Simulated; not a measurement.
# GeF6Mn, PBEsol with spin-orbit coupling: a self-consistent calculation at fixed positions

Program: an electronic-structure code (development build), plane waves with its own PAW datasets. The cell is a known structure type with other elements put in, at an estimated volume. It was generated, and needn't be a real material.

## Input

Lengths are in Å, energies in eV and positions fractional. Keys for the starting density, mixing and convergence are left out.

```yaml
crystal:
  lattice:
    - [3.431821, 1.981361, 2.208714]
    - [-3.431821, 1.981361, 2.208714]
    - [0.0, -3.962722, 2.208714]
  atoms:
    - { symbol: Ge, position: [0.5, 0.5, 0.5] }
    - { symbol: F, position: [0.263, 0.888, 0.263] }
    - { symbol: F, position: [0.263, 0.263, 0.888] }
    - { symbol: F, position: [0.888, 0.263, 0.263] }
    - { symbol: F, position: [0.737, 0.112, 0.737] }
    - { symbol: F, position: [0.112, 0.737, 0.737] }
    - { symbol: F, position: [0.737, 0.737, 0.112] }
    - { symbol: Mn, position: [0.0, 0.0, 0.0], spin: 4.5, spin_axis: [0.0, -0.87348, 0.48686] }
kpoints:
  mp_grid: { grid: [4, 4, 4], shift: [0.5, 0.5, 0.5] }
magnetization:
  noncollinear: true
  spin_orbit: true
scf:
  occupations: { method: gaussian, width: 0.0177 }
hamiltonian:
  pseudopotentials: { kind: paw_fr }
  xc: pbesol
basis:
  ecutwfc: 420
```

## Result

- Free energy: -12924.3998 eV per cell, -1615.5500 eV per atom (its zero depends on the PAW datasets)
- Energy extrapolated to zero smearing: -12924.3998 eV per cell
- Valence electrons: 71
- k-points at the start of the run: 20
- Spin: spinor wavefunctions
- Total spin moment of the cell: about (0.0, -0.4, 3.0) μB

Electrons near each atom are the smooth valence density's integral over a sphere (radii in Å: Ge 1.40, F 0.96, Mn 1.40). The spheres may overlap, only waves up to 11 Å⁻¹ are summed, and the values aren't ionic charges. The spin moments are the program's own, under a smooth weight round each atom that overlaps its neighbours', so an atom can show some of a neighbour's spin and they needn't add up to the total.

| Atom | Electrons | Spin moment (x, y, z), μB |
|---|---|---|
| Ge 1 | 11.97 | 0.00, 0.00, 0.01 |
| F 2 | 6.73 | 0.00, -0.04, 0.29 |
| F 3 | 6.73 | 0.00, -0.04, 0.29 |
| F 4 | 6.73 | 0.00, -0.04, 0.29 |
| F 5 | 6.73 | 0.00, -0.04, 0.29 |
| F 6 | 6.73 | 0.00, -0.04, 0.29 |
| F 7 | 6.73 | 0.00, -0.04, 0.29 |
| Mn 8 | 17.79 | 0.00, -0.36, 2.45 |

Long-wave Fourier components of the smooth valence density, as its integral over the cell times exp(-iG·r), in electrons:

| h k l | d, Å | Re | Im |
|---|---|---|---|
| 1 0 0 | 4.425 | 8.53 | 0.00 |
| 0 1 0 | 4.425 | 8.53 | 0.00 |
| 0 0 1 | 4.425 | 8.53 | 0.00 |
| 1 -1 0 | 3.432 | 16.1 | 0.00 |
| 0 1 -1 | 3.432 | 16.1 | 0.00 |
| 1 0 -1 | 3.432 | 16.1 | 0.00 |
| 1 0 1 | 2.894 | 21.0 | 0.00 |
| 0 1 1 | 2.894 | 21.0 | 0.00 |
| 1 1 0 | 2.894 | 21.0 | 0.00 |
| 1 -1 1 | 2.712 | 9.53 | 0.00 |
| 1 -1 -1 | 2.712 | 9.53 | 0.00 |
| 1 1 -1 | 2.712 | 9.53 | 0.00 |
| 2 0 0 | 2.212 | 0.20 | 0.00 |
| 0 2 0 | 2.212 | 0.20 | 0.00 |

This state isn't known to be the ground state.
